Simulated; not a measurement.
# Cu4Cr4Se8, r2SCAN: a self-consistent calculation at fixed positions

Program: an electronic-structure code (development build), plane waves with its own PAW datasets. The cell is a known structure type with other elements put in, then strained and with its atoms displaced. It was generated, and needn't be a real material.

## Input

Lengths are in Å, energies in eV and positions fractional. Keys for the starting density, mixing and convergence are left out.

```yaml
crystal:
  lattice:
    - [5.538299, 3.076382, -0.001732]
    - [-3.582568, 5.962875, 0.081864]
    - [-0.068407, -1.936279, 6.930174]
  atoms:
    - { symbol: Cu, position: [0.098539, 0.096925, 0.448911], spin: 1.0 }
    - { symbol: Cu, position: [0.123836, 0.641877, 0.433284], spin: 1.0 }
    - { symbol: Cu, position: [0.566558, 0.875372, 0.436612], spin: -1.0 }
    - { symbol: Cu, position: [0.569082, 0.392589, 0.44438], spin: 1.0 }
    - { symbol: Cr, position: [0.977259, 0.010926, 0.002514], spin: -3.0 }
    - { symbol: Cr, position: [0.028424, 0.455081, 0.985145], spin: -3.0 }
    - { symbol: Cr, position: [0.483106, 0.741866, 0.050224], spin: 3.0 }
    - { symbol: Cr, position: [0.526554, 0.271208, 0.022844], spin: -3.0 }
    - { symbol: Se, position: [0.097791, 0.24304, 0.757146] }
    - { symbol: Se, position: [0.083434, 0.69969, 0.771588] }
    - { symbol: Se, position: [0.623957, 0.939836, 0.814544] }
    - { symbol: Se, position: [0.615917, 0.446936, 0.801543] }
    - { symbol: Se, position: [0.389193, 0.500582, 0.17082] }
    - { symbol: Se, position: [0.297679, 0.999019, 0.218664] }
    - { symbol: Se, position: [0.820462, 0.282859, 0.154391] }
    - { symbol: Se, position: [0.818751, 0.746911, 0.123204] }
kpoints:
  mp_grid: { grid: [3, 3, 3], shift: [0.5, 0.0, 0.0] }
magnetization:
  spin_polarized: true
scf:
  occupations: { method: gaussian, width: 0.0289 }
hamiltonian:
  pseudopotentials: { kind: paw }
  xc: r2scan
basis:
  ecutwfc: 500
```

## Result

- Free energy: -83878.2642 eV per cell, -5242.3915 eV per atom (its zero depends on the PAW datasets)
- Energy extrapolated to zero smearing: -83878.2642 eV per cell
- Valence electrons: 260
- k-points at the start of the run: 14
- Spin: collinear

Electrons near each atom are the smooth valence density's integral over a sphere (radii in Å: Cu 1.40, Cr 1.40, Se 1.40). The spheres may overlap, only waves up to 11 Å⁻¹ are summed, and the values aren't ionic charges. The spin moments are the program's own, from other spheres that don't overlap.

| Atom | Electrons | Spin moment, μB |
|---|---|---|
| Cu 1 | 18.56 | 0.00 |
| Cu 2 | 18.14 | 0.00 |
| Cu 3 | 18.20 | 0.01 |
| Cu 4 | 18.23 | -0.01 |
| Cr 5 | 13.53 | -2.68 |
| Cr 6 | 13.84 | -2.34 |
| Cr 7 | 13.96 | 2.16 |
| Cr 8 | 14.49 | -2.15 |
| Se 9 | 15.43 | 0.01 |
| Se 10 | 15.07 | 0.03 |
| Se 11 | 15.13 | 0.03 |
| Se 12 | 15.17 | 0.04 |
| Se 13 | 15.89 | 0.00 |
| Se 14 | 15.39 | 0.00 |
| Se 15 | 15.87 | 0.03 |
| Se 16 | 15.43 | 0.03 |

Long-wave Fourier components of the smooth valence density, as its integral over the cell times exp(-iG·r), in electrons:

| h k l | d, Å | Re | Im |
|---|---|---|---|
| 0 0 1 | 6.949 | 25.5 | -23.6 |
| 0 1 0 | 6.780 | -7.12 | 1.20 |
| 1 0 0 | 6.260 | -5.14 | -0.43 |
| 0 1 -1 | 5.500 | -14.0 | -0.31 |
| 1 0 -1 | 5.043 | 8.91 | 5.29 |
| 1 -1 0 | 4.759 | 6.07 | 1.50 |
| 1 1 0 | 4.455 | 13.4 | -6.79 |
| 0 1 1 | 4.391 | -4.21 | -8.29 |
| 1 0 1 | 4.338 | -5.09 | 37.5 |
| 1 1 -1 | 4.272 | 8.39 | 17.2 |
| 1 -1 1 | 4.004 | -4.40 | 5.15 |
| 1 -1 -1 | 3.853 | 8.32 | 10.4 |
| 0 0 2 | 3.474 | 21.1 | 16.9 |
| 0 1 -2 | 3.414 | 4.77 | -5.62 |

This state isn't known to be the ground state.
